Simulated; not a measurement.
# Ce4In4Rh4, PBE: a self-consistent calculation at fixed positions

Program: an electronic-structure code (development build), plane waves with its own PAW datasets. The cell is a known structure type with other elements put in, then strained and with its atoms displaced. It was generated, and needn't be a real material.

## Input

Lengths are in Å, energies in eV and positions fractional. Keys for the starting density, mixing and convergence are left out.

```yaml
crystal:
  lattice:
    - [7.0908, 0.073974, -0.070288]
    - [0.044271, 4.181705, 0.018974]
    - [-0.086366, 0.038957, 9.14186]
  atoms:
    - { symbol: Ce, position: [0.046917, 0.235978, 0.857784] }
    - { symbol: Ce, position: [0.439644, 0.781912, 0.307203] }
    - { symbol: Ce, position: [0.545514, 0.260936, 0.696488] }
    - { symbol: Ce, position: [0.983157, 0.790613, 0.169441] }
    - { symbol: In, position: [0.117736, 0.222922, 0.444751] }
    - { symbol: In, position: [0.36324, 0.720715, 0.931545] }
    - { symbol: In, position: [0.678391, 0.216269, 0.067072] }
    - { symbol: In, position: [0.888941, 0.726711, 0.574773] }
    - { symbol: Rh, position: [0.744663, 0.271584, 0.359373] }
    - { symbol: Rh, position: [0.770891, 0.737263, 0.875742] }
    - { symbol: Rh, position: [0.237469, 0.308331, 0.129275] }
    - { symbol: Rh, position: [0.261793, 0.750598, 0.640287] }
kpoints:
  mp_grid: { grid: [3, 4, 2], shift: [0.0, 0.0, 0.0] }
magnetization:
  spin_polarized: false
scf:
  occupations: { method: fermi_dirac }
  lower_state_search: "off"
hamiltonian:
  pseudopotentials: { kind: paw }
  xc: pbe
basis:
  ecutwfc: 420
```

## Result

- Free energy: -74312.0601 eV per cell, -6192.6717 eV per atom (its zero depends on the PAW datasets)
- Energy extrapolated to zero smearing: -74311.6688 eV per cell
- Valence electrons: 168
- k-points at the start of the run: 14
- Spin: not polarised

Electrons near each atom are the smooth valence density's integral over a sphere (radii in Å: Ce 1.40, In 1.40, Rh 1.40). The spheres may overlap, only waves up to 11 Å⁻¹ are summed, and the values aren't ionic charges.

| Atom | Electrons |
|---|---|
| Ce 1 | 9.46 |
| Ce 2 | 9.34 |
| Ce 3 | 9.35 |
| Ce 4 | 9.49 |
| In 5 | 11.60 |
| In 6 | 11.66 |
| In 7 | 11.65 |
| In 8 | 11.56 |
| Rh 9 | 16.18 |
| Rh 10 | 16.31 |
| Rh 11 | 16.39 |
| Rh 12 | 16.25 |

Long-wave Fourier components of the smooth valence density, as its integral over the cell times exp(-iG·r), in electrons:

| h k l | d, Å | Re | Im |
|---|---|---|---|
| 0 0 1 | 9.140 | 6.54 | 0.14 |
| 1 0 0 | 7.089 | 7.09 | -1.45 |
| 1 0 -1 | 5.655 | -8.26 | 2.94 |
| 1 0 1 | 5.549 | -6.24 | 0.20 |
| 0 0 2 | 4.570 | 3.32 | -0.28 |
| 0 1 0 | 4.181 | -3.78 | 0.74 |
| 1 0 -2 | 3.876 | 33.1 | 2.06 |
| 0 1 1 | 3.815 | -31.3 | -1.18 |
| 1 0 2 | 3.807 | -17.6 | -0.37 |
| 0 1 -1 | 3.789 | 27.3 | 1.32 |
| 1 1 0 | 3.635 | 6.47 | 1.11 |
| 1 -1 0 | 3.568 | -3.95 | 3.31 |
| 2 0 0 | 3.544 | -32.7 | 2.76 |
| 1 1 -1 | 3.380 | -9.64 | 7.87 |

This state isn't known to be the ground state.
